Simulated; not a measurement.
# Pr2Si4Au4, r2SCAN +U: a self-consistent calculation at fixed positions

Program: an electronic-structure code (development build), plane waves with its own PAW datasets. The cell matches entry 1510459 of the Crystallography Open Database, at 1.037 times its volume per atom.

## Input

Lengths are in Å, energies in eV and positions fractional. Keys for the starting density, mixing and convergence are left out.

```yaml
crystal:
  lattice:
    - [0.0, 0.0, 10.31552822]
    - [4.35600765, 0.0, 0.0]
    - [0.0, 4.35600765, 0.0]
  atoms:
    - { symbol: Pr, position: [0.0, 0.0, 0.0], spin: 2.0 }
    - { symbol: Pr, position: [0.5, 0.5, 0.5], spin: 2.0 }
    - { symbol: Si, position: [0.39, 0.0, 0.0] }
    - { symbol: Si, position: [0.89, 0.5, 0.5] }
    - { symbol: Si, position: [0.11, 0.5, 0.5] }
    - { symbol: Si, position: [0.61, 0.0, 0.0] }
    - { symbol: Au, position: [0.25, 0.0, 0.5] }
    - { symbol: Au, position: [0.75, 0.5, 0.0] }
    - { symbol: Au, position: [0.25, 0.5, 0.0] }
    - { symbol: Au, position: [0.75, 0.0, 0.5] }
kpoints:
  mp_grid: { grid: [2, 4, 4], shift: [0.5, 0.0, 0.0] }
magnetization:
  spin_polarized: true
scf:
  occupations: { method: fermi_dirac }
hamiltonian:
  pseudopotentials: { kind: paw }
  xc: r2scan
  hubbard:
    projectors: all-electron-ortho-atomic
    sites: [{ species: Pr, l: f, u_eff: 6.24 }]
basis:
  ecutwfc: 500
```

## Result

- Free energy: -69113.4368 eV per cell, -6911.3437 eV per atom (its zero depends on the PAW datasets)
- Energy extrapolated to zero smearing: -69113.4002 eV per cell
- Valence electrons: 118
- k-points at the start of the run: 16 (the crystal's symmetry wasn't imposed)
- Spin: collinear
- Total spin moment of the cell: about 4.1 μB

Electrons near each atom are the smooth valence density's integral over a sphere (radii in Å: Pr 1.40, Si 1.40, Au 1.40). The spheres may overlap, only waves up to 11 Å⁻¹ are summed, and the values aren't ionic charges. The spin moments are the program's own, from other spheres that don't overlap.

| Atom | Electrons | Spin moment, μB |
|---|---|---|
| Pr 1 | 10.30 | 2.04 |
| Pr 2 | 10.30 | 2.04 |
| Si 3 | 3.53 | -0.01 |
| Si 4 | 3.53 | -0.01 |
| Si 5 | 3.53 | -0.01 |
| Si 6 | 3.53 | -0.01 |
| Au 7 | 18.00 | -0.01 |
| Au 8 | 18.00 | -0.01 |
| Au 9 | 18.00 | -0.01 |
| Au 10 | 18.00 | -0.01 |

Long-wave Fourier components of the smooth valence density, as its integral over the cell times exp(-iG·r), in electrons:

| h k l | d, Å | Re | Im |
|---|---|---|---|
| 2 0 0 | 5.158 | -43.1 | 0.00 |
| 1 0 1 | 4.013 | 9.35 | 0.00 |
| 1 0 -1 | 4.013 | 9.35 | 0.00 |
| 1 1 0 | 4.013 | 9.35 | 0.00 |
| 1 -1 0 | 4.013 | 9.35 | 0.00 |
| 0 1 1 | 3.080 | -32.1 | 0.00 |
| 0 1 -1 | 3.080 | -32.1 | 0.00 |
| 3 0 1 | 2.699 | 10.6 | 0.00 |
| 3 0 -1 | 2.699 | 10.6 | 0.00 |
| 3 1 0 | 2.699 | 10.6 | 0.00 |
| 3 -1 0 | 2.699 | 10.6 | 0.00 |
| 2 1 1 | 2.644 | 51.0 | 0.00 |
| 2 1 -1 | 2.644 | 51.0 | 0.00 |
| 2 -1 1 | 2.644 | 51.0 | 0.00 |

A later search on this cell and these settings reached a lower state, so the state above isn't the ground state. An open f shell has many self-consistent states, and a run often ends in a higher one.
